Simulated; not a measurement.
# Au2Se6Cs2, LDA with spin-orbit coupling: a self-consistent calculation at fixed positions

Program: an electronic-structure code (development build), plane waves with its own PAW datasets. The cell is a known structure type with other elements put in, at an estimated volume. It was generated, and needn't be a real material.

## Input

Lengths are in Å, energies in eV and positions fractional. Keys for the starting density, mixing and convergence are left out.

```yaml
crystal:
  lattice:
    - [0.0, 7.363005, 0.0]
    - [7.363005, 0.0, 0.0]
    - [3.681503, 3.681503, -5.373821]
  atoms:
    - { symbol: Au, position: [0.0, 0.0, 0.0] }
    - { symbol: Au, position: [0.5, 0.5, 0.0] }
    - { symbol: Se, position: [0.2258, 0.2258, 0.0] }
    - { symbol: Se, position: [0.2258, 0.7742, 0.0] }
    - { symbol: Se, position: [0.7742, 0.7742, 0.0] }
    - { symbol: Se, position: [0.7742, 0.2258, 0.0] }
    - { symbol: Se, position: [0.7139, 0.7139, 0.5722] }
    - { symbol: Se, position: [0.2861, 0.2861, 0.4278] }
    - { symbol: Cs, position: [0.75, 0.25, 0.5] }
    - { symbol: Cs, position: [0.25, 0.75, 0.5] }
kpoints:
  mp_grid: { grid: [3, 3, 4], shift: [0.5, 0.5, 0.0] }
magnetization:
  noncollinear: true
  spin_orbit: true
scf:
  occupations: { method: fermi_dirac, width: 0.1481 }
hamiltonian:
  pseudopotentials: { kind: paw_fr }
  xc: lda
basis:
  ecutwfc: 420
```

## Result

- Free energy: -69121.1529 eV per cell, -6912.1153 eV per atom (its zero depends on the PAW datasets)
- Energy extrapolated to zero smearing: -69120.7620 eV per cell
- Valence electrons: 152
- k-points at the start of the run: 14
- Spin: spinor wavefunctions, with every site's spin moment under 0.01 μB

Electrons near each atom are the smooth valence density's integral over a sphere (radii in Å: Au 1.40, Se 1.40, Cs 1.40). The spheres may overlap, only waves up to 11 Å⁻¹ are summed, and the values aren't ionic charges.

| Atom | Electrons |
|---|---|
| Au 1 | 18.24 |
| Au 2 | 18.02 |
| Se 3 | 14.93 |
| Se 4 | 14.93 |
| Se 5 | 14.93 |
| Se 6 | 14.93 |
| Se 7 | 14.97 |
| Se 8 | 14.97 |
| Cs 9 | 6.70 |
| Cs 10 | 6.70 |

Long-wave Fourier components of the smooth valence density, as the integral over the cell of the density times exp(-iG·r), in electrons:

| h k l | d, Å | Re | Im |
|---|---|---|---|
| 0 1 0 | 6.074 | 2.22 | 0.00 |
| 0 1 1 | 6.074 | 2.22 | 0.00 |
| 1 0 0 | 6.074 | 2.22 | 0.00 |
| 1 0 1 | 6.074 | 2.22 | 0.00 |
| 0 0 1 | 5.374 | 50.5 | 0.00 |
| 1 1 1 | 5.206 | 48.7 | 0.00 |
| 1 -1 0 | 5.206 | 48.7 | 0.00 |
| 1 1 0 | 3.739 | 14.9 | 0.00 |
| 1 1 2 | 3.739 | 14.9 | 0.00 |
| 1 -1 1 | 3.739 | 14.9 | 0.00 |
| 1 -1 -1 | 3.739 | 14.9 | 0.00 |
| 0 2 1 | 3.682 | 13.3 | 0.00 |
| 2 0 1 | 3.682 | 13.3 | 0.00 |
| 0 1 -1 | 3.221 | 21.1 | 0.00 |

This state isn't known to be the ground state.
